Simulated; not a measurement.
# P2Tl2O8, PBE: a self-consistent calculation at fixed positions

Program: an electronic-structure code (development build), plane waves with its own PAW datasets. The cell is strained, with displaced atoms. It was generated, and needn't be a real material.

## Input

Lengths are in Å, energies in eV and positions fractional. Keys for the starting density, mixing and convergence are left out.

```yaml
crystal:
  lattice:
    - [2.749675, 4.003698, 0.032686]
    - [2.673708, -3.952531, -0.025526]
    - [-0.009384, -0.051388, -7.034086]
  atoms:
    - { symbol: P, position: [0.360686, 0.622478, 0.73426] }
    - { symbol: P, position: [0.644411, 0.364353, 0.259097] }
    - { symbol: Tl, position: [0.943036, 0.999164, 0.994411] }
    - { symbol: Tl, position: [0.990696, 0.020132, 0.503955] }
    - { symbol: O, position: [0.687352, 0.736672, 0.752963] }
    - { symbol: O, position: [0.286087, 0.239305, 0.240197] }
    - { symbol: O, position: [0.774448, 0.708198, 0.236644] }
    - { symbol: O, position: [0.208085, 0.288772, 0.723144] }
    - { symbol: O, position: [0.226631, 0.740709, 0.929095] }
    - { symbol: O, position: [0.763245, 0.2559, 0.426294] }
    - { symbol: O, position: [0.736073, 0.254352, 0.063375] }
    - { symbol: O, position: [0.236937, 0.766254, 0.57295] }
kpoints:
  mp_grid: { grid: [4, 4, 3], shift: [0.5, 0.5, 0.0] }
magnetization:
  spin_polarized: false
scf:
  occupations: { method: fermi_dirac }
  lower_state_search: "off"
hamiltonian:
  pseudopotentials: { kind: paw }
  xc: pbe
basis:
  ecutwfc: 420
```

## Result

- Free energy: -28935.0155 eV per cell, -2411.2513 eV per atom (its zero depends on the PAW datasets)
- Energy extrapolated to zero smearing: -28935.0154 eV per cell
- Valence electrons: 84
- k-points at the start of the run: 24
- Spin: not polarised

Electrons near each atom are the smooth valence density's integral over a sphere (radii in Å: P 1.39, Tl 1.40, O 0.95). The spheres may overlap, only waves up to 11 Å⁻¹ are summed, and the values aren't ionic charges.

| Atom | Electrons |
|---|---|
| P 1 | 9.55 |
| P 2 | 9.39 |
| Tl 3 | 11.49 |
| Tl 4 | 11.63 |
| O 5 | 5.96 |
| O 6 | 5.79 |
| O 7 | 5.92 |
| O 8 | 6.00 |
| O 9 | 5.71 |
| O 10 | 6.05 |
| O 11 | 5.91 |
| O 12 | 5.92 |

Long-wave Fourier components of the smooth valence density, as its integral over the cell times exp(-iG·r), in electrons:

| h k l | d, Å | Re | Im |
|---|---|---|---|
| 0 0 1 | 7.034 | -0.33 | 0.79 |
| 1 0 0 | 4.521 | 14.7 | 3.57 |
| 0 1 0 | 4.442 | 11.7 | -1.23 |
| 1 -1 0 | 3.977 | 14.2 | 3.30 |
| 1 0 -1 | 3.821 | -13.3 | 3.02 |
| 1 0 1 | 3.785 | 11.1 | 4.31 |
| 0 1 1 | 3.766 | -12.5 | 1.90 |
| 0 1 -1 | 3.745 | 11.8 | 1.97 |
| 0 0 2 | 3.517 | 4.96 | -2.53 |
| 1 -1 -1 | 3.484 | 10.2 | 0.02 |
| 1 -1 1 | 3.441 | -11.1 | 0.47 |
| 1 0 -2 | 2.790 | 17.6 | 2.23 |
| 0 1 2 | 2.765 | 15.6 | -1.02 |
| 1 0 2 | 2.762 | 12.9 | 3.30 |

This state isn't known to be the ground state.
